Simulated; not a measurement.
# AuSrS2, r2SCAN: a self-consistent calculation at fixed positions

Program: an electronic-structure code (development build), plane waves with its own PAW datasets. The cell is a known structure type with other elements put in, then strained and with its atoms displaced. It was generated, and needn't be a real material.

## Input

Lengths are in Å, energies in eV and positions fractional. Keys for the starting density, mixing and convergence are left out.

```yaml
crystal:
  lattice:
    - [1.831467, 3.218939, 0.031191]
    - [-1.831124, 3.218741, -0.05854]
    - [-1.646888, 1.040404, 7.382771]
  atoms:
    - { symbol: Au, position: [0.825898, 0.33937, 0.494415] }
    - { symbol: Sr, position: [0.354631, 0.326814, 0.998928] }
    - { symbol: S, position: [0.939251, 0.130276, 0.817093] }
    - { symbol: S, position: [0.7442, 0.540869, 0.17474] }
kpoints:
  mp_grid: { grid: [6, 6, 3], shift: [0.0, 0.0, 0.5] }
magnetization:
  spin_polarized: false
scf:
  occupations: { method: fermi_dirac }
  lower_state_search: "off"
hamiltonian:
  pseudopotentials: { kind: paw }
  xc: r2scan
basis:
  ecutwfc: 500
```

## Result

- Free energy: -18530.3902 eV per cell, -4632.5975 eV per atom (its zero depends on the PAW datasets)
- Energy extrapolated to zero smearing: -18530.3336 eV per cell
- Valence electrons: 41
- k-points at the start of the run: 56
- Spin: not polarised

Electrons near each atom are the smooth valence density's integral over a sphere (radii in Å: Au 1.40, Sr 1.40, S 1.32). The spheres may overlap, only waves up to 11 Å⁻¹ are summed, and the values aren't ionic charges.

| Atom | Electrons |
|---|---|
| Au 1 | 17.74 |
| Sr 2 | 8.69 |
| S 3 | 5.54 |
| S 4 | 5.57 |

Long-wave Fourier components of the smooth valence density, as its integral over the cell times exp(-iG·r), in electrons:

| h k l | d, Å | Re | Im |
|---|---|---|---|
| 0 0 1 | 7.425 | -4.29 | -0.44 |
| 0 0 2 | 3.713 | 15.1 | 0.81 |
| 1 1 0 | 3.190 | 6.13 | -10.1 |
| 1 0 0 | 3.167 | 5.14 | 10.9 |
| 0 1 1 | 3.128 | 5.87 | 9.73 |
| 0 1 0 | 3.097 | -9.43 | -15.8 |
| 1 1 1 | 3.085 | -9.05 | 15.6 |
| 1 0 -1 | 3.029 | -9.16 | -14.7 |
| 1 0 1 | 2.810 | -5.18 | -9.89 |
| 1 1 -1 | 2.797 | -5.24 | 9.75 |
| 0 1 2 | 2.708 | -4.99 | -9.50 |
| 0 1 -1 | 2.648 | 1.76 | 1.59 |
| 1 1 2 | 2.598 | 2.20 | -1.48 |
| 1 0 -2 | 2.543 | 0.70 | 2.58 |

This state isn't known to be the ground state.
